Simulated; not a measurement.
# Cl4Bi2Ag2S2, PBE: a self-consistent calculation at fixed positions

Program: an electronic-structure code (development build), plane waves with its own PAW datasets. The cell is strained, with displaced atoms. It was generated, and needn't be a real material.

## Input

Lengths are in Å, energies in eV and positions fractional. Keys for the starting density, mixing and convergence are left out.

```yaml
crystal:
  lattice:
    - [4.16724, -0.162132, 0.009445]
    - [2.363543, -6.915408, -0.154726]
    - [-0.020989, -0.205218, -8.689747]
  atoms:
    - { symbol: Cl, position: [0.340636, 0.318389, 0.44165] }
    - { symbol: Cl, position: [0.663779, 0.687451, 0.942378] }
    - { symbol: Cl, position: [0.666085, 0.696593, 0.562325] }
    - { symbol: Cl, position: [0.364447, 0.310961, 0.066683] }
    - { symbol: Bi, position: [0.289688, 0.419606, 0.749449] }
    - { symbol: Bi, position: [0.715713, 0.582846, 0.252349] }
    - { symbol: Ag, position: [0.014145, 0.995618, 0.503786] }
    - { symbol: Ag, position: [0.017875, 0.999843, 0.003073] }
    - { symbol: S, position: [0.909414, 0.165876, 0.751477] }
    - { symbol: S, position: [0.076888, 0.832914, 0.247439] }
kpoints:
  mp_grid: { grid: [5, 3, 2], shift: [0.0, 0.0, 0.5] }
magnetization:
  spin_polarized: false
scf:
  occupations: { method: fermi_dirac }
  lower_state_search: "off"
hamiltonian:
  pseudopotentials: { kind: paw }
  xc: pbe
basis:
  ecutwfc: 420
```

## Result

- Free energy: -46102.1867 eV per cell, -4610.2187 eV per atom (its zero depends on the PAW datasets)
- Energy extrapolated to zero smearing: -46102.1853 eV per cell
- Valence electrons: 108
- k-points at the start of the run: 15
- Spin: not polarised

Electrons near each atom are the smooth valence density's integral over a sphere (radii in Å: Cl 1.28, Bi 1.40, Ag 1.40, S 1.32). The spheres may overlap, only waves up to 11 Å⁻¹ are summed, and the values aren't ionic charges.

| Atom | Electrons |
|---|---|
| Cl 1 | 6.18 |
| Cl 2 | 6.18 |
| Cl 3 | 6.18 |
| Cl 4 | 6.17 |
| Bi 5 | 12.55 |
| Bi 6 | 12.55 |
| Ag 7 | 17.93 |
| Ag 8 | 18.05 |
| S 9 | 5.36 |
| S 10 | 5.37 |

Long-wave Fourier components of the smooth valence density, as its integral over the cell times exp(-iG·r), in electrons:

| h k l | d, Å | Re | Im |
|---|---|---|---|
| 0 0 1 | 8.682 | -0.14 | -0.12 |
| 0 1 0 | 6.813 | 8.36 | 0.88 |
| 0 1 1 | 5.487 | 12.0 | -0.28 |
| 0 1 -1 | 5.241 | -11.3 | -0.76 |
| 0 0 2 | 4.341 | 16.4 | -1.75 |
| 1 1 0 | 4.068 | 20.2 | -1.30 |
| 1 0 0 | 3.890 | 20.8 | -2.00 |
| 0 1 2 | 3.742 | 36.8 | -0.99 |
| 1 1 1 | 3.693 | -8.33 | -0.38 |
| 1 1 -1 | 3.674 | 9.66 | -0.98 |
| 0 1 -2 | 3.585 | 36.3 | 2.07 |
| 1 0 -1 | 3.578 | -9.43 | 0.01 |
| 1 0 1 | 3.523 | 8.50 | -0.01 |
| 0 2 0 | 3.406 | 21.6 | 1.11 |

This state isn't known to be the ground state.
